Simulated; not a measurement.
# ZnMgC2O6, PBE: a self-consistent calculation at fixed positions

Program: an electronic-structure code (development build), plane waves with its own PAW datasets. The cell is a known structure type with other elements put in, at an estimated volume. It was generated, and needn't be a real material.

## Input

Lengths are in Å, energies in eV and positions fractional. Keys for the starting density, mixing and convergence are left out.

```yaml
crystal:
  lattice:
    - [2.321813, 4.021494, 0.0]
    - [-2.321813, 4.021494, 0.0]
    - [0.0, -2.680996, 5.068104]
  atoms:
    - { symbol: Zn, position: [0.0, 0.0, 0.0] }
    - { symbol: Mg, position: [0.5, 0.5, 0.5] }
    - { symbol: C, position: [0.2435, 0.2435, 0.7305] }
    - { symbol: C, position: [0.7565, 0.7565, 0.2695] }
    - { symbol: O, position: [0.7618, 0.7662, 0.8367] }
    - { symbol: O, position: [0.3087, 0.7618, 0.8367] }
    - { symbol: O, position: [0.7662, 0.3087, 0.8367] }
    - { symbol: O, position: [0.2382, 0.2338, 0.1633] }
    - { symbol: O, position: [0.6913, 0.2382, 0.1633] }
    - { symbol: O, position: [0.2338, 0.6913, 0.1633] }
kpoints:
  mp_grid: { grid: [5, 5, 4], shift: [0.0, 0.0, 0.0] }
magnetization:
  spin_polarized: false
scf:
  occupations: { method: fermi_dirac }
  lower_state_search: "off"
hamiltonian:
  pseudopotentials: { kind: paw }
  xc: pbe
basis:
  ecutwfc: 420
```

## Result

- Free energy: -9116.4808 eV per cell, -911.6481 eV per atom (its zero depends on the PAW datasets)
- Energy extrapolated to zero smearing: -9116.3788 eV per cell
- Valence electrons: 66
- k-points at the start of the run: 51
- Spin: not polarised

Electrons near each atom are the smooth valence density's integral over a sphere (radii in Å: Zn 1.40, Mg 1.40, C 1.06, O 0.95). The spheres may overlap, only waves up to 11 Å⁻¹ are summed, and the values aren't ionic charges.

| Atom | Electrons |
|---|---|
| Zn 1 | 16.27 |
| Mg 2 | 9.50 |
| C 3 | 2.81 |
| C 4 | 2.81 |
| O 5 | 5.59 |
| O 6 | 5.59 |
| O 7 | 5.59 |
| O 8 | 5.59 |
| O 9 | 5.59 |
| O 10 | 5.59 |

Long-wave Fourier components of the smooth valence density, as its integral over the cell times exp(-iG·r), in electrons:

| h k l | d, Å | Re | Im |
|---|---|---|---|
| 0 0 1 | 5.068 | 17.7 | 0.00 |
| 0 1 0 | 3.888 | -0.13 | 0.00 |
| 1 0 0 | 3.888 | -0.13 | 0.00 |
| 1 1 -1 | 3.888 | -0.13 | 0.00 |
| 0 1 -1 | 3.555 | 19.5 | 0.00 |
| 1 0 -1 | 3.555 | 19.5 | 0.00 |
| 1 1 0 | 3.555 | 19.5 | 0.00 |
| 0 1 1 | 2.762 | 9.88 | 0.00 |
| 1 0 1 | 2.762 | 9.88 | 0.00 |
| 1 1 -2 | 2.762 | 9.88 | 0.00 |
| 0 0 2 | 2.534 | 0.06 | 0.00 |
| 0 1 -2 | 2.425 | 9.02 | 0.00 |
| 1 0 -2 | 2.425 | 9.02 | 0.00 |
| 1 1 1 | 2.425 | 9.02 | 0.00 |

This state isn't known to be the ground state.
